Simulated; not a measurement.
# Ni4Si4, r2SCAN: a self-consistent calculation at fixed positions

Program: an electronic-structure code (development build), plane waves with its own PAW datasets. The cell is a known structure type with other elements put in, at an estimated volume. It was generated, and needn't be a real material.

## Input

Lengths are in Å, energies in eV and positions fractional. Keys for the starting density, mixing and convergence are left out.

```yaml
crystal:
  lattice:
    - [4.363525, 0.0, 0.0]
    - [0.0, 4.363525, 0.0]
    - [0.0, 0.0, 4.363525]
  atoms:
    - { symbol: Ni, position: [0.14, 0.14, 0.14] }
    - { symbol: Ni, position: [0.36, 0.86, 0.64] }
    - { symbol: Ni, position: [0.64, 0.36, 0.86] }
    - { symbol: Ni, position: [0.86, 0.64, 0.36] }
    - { symbol: Si, position: [0.843, 0.843, 0.843] }
    - { symbol: Si, position: [0.657, 0.157, 0.343] }
    - { symbol: Si, position: [0.343, 0.657, 0.157] }
    - { symbol: Si, position: [0.157, 0.343, 0.657] }
kpoints:
  mp_grid: { grid: [4, 4, 4], shift: [0.5, 0.5, 0.5] }
magnetization:
  spin_polarized: false
scf:
  occupations: { method: fermi_dirac }
  lower_state_search: "off"
hamiltonian:
  pseudopotentials: { kind: paw }
  xc: r2scan
basis:
  ecutwfc: 500
```

## Result

- Free energy: -25939.9976 eV per cell, -3242.4997 eV per atom (its zero depends on the PAW datasets)
- Energy extrapolated to zero smearing: -25939.9530 eV per cell
- Valence electrons: 88
- k-points at the start of the run: 4
- Spin: not polarised

Electrons near each atom are the smooth valence density's integral over a sphere (radii in Å: Ni 1.38, Si 1.40). The spheres may overlap, only waves up to 11 Å⁻¹ are summed, and the values aren't ionic charges.

| Atom | Electrons |
|---|---|
| Ni 1 | 18.55 |
| Ni 2 | 18.55 |
| Ni 3 | 18.55 |
| Ni 4 | 18.55 |
| Si 5 | 4.10 |
| Si 6 | 4.10 |
| Si 7 | 4.10 |
| Si 8 | 4.10 |

Long-wave Fourier components of the smooth valence density, as its integral over the cell times exp(-iG·r), in electrons:

| h k l | d, Å | Re | Im |
|---|---|---|---|
| 0 1 1 | 3.086 | 0.00 | -25.1 |
| 0 1 -1 | 3.086 | 0.00 | -25.1 |
| 1 0 1 | 3.086 | 0.00 | -25.1 |
| 1 0 -1 | 3.086 | 0.00 | 25.1 |
| 1 1 0 | 3.086 | 0.00 | -25.1 |
| 1 -1 0 | 3.086 | 0.00 | -25.1 |
| 1 1 1 | 2.519 | 13.3 | 21.4 |
| 1 1 -1 | 2.519 | 13.3 | -21.4 |
| 1 -1 1 | 2.519 | 13.3 | -21.4 |
| 1 -1 -1 | 2.519 | 13.3 | 21.4 |
| 0 0 2 | 2.182 | -8.70 | 0.00 |
| 0 2 0 | 2.182 | -8.70 | 0.00 |
| 2 0 0 | 2.182 | -8.70 | 0.00 |
| 0 1 2 | 1.951 | 0.00 | -25.7 |

This state isn't known to be the ground state.
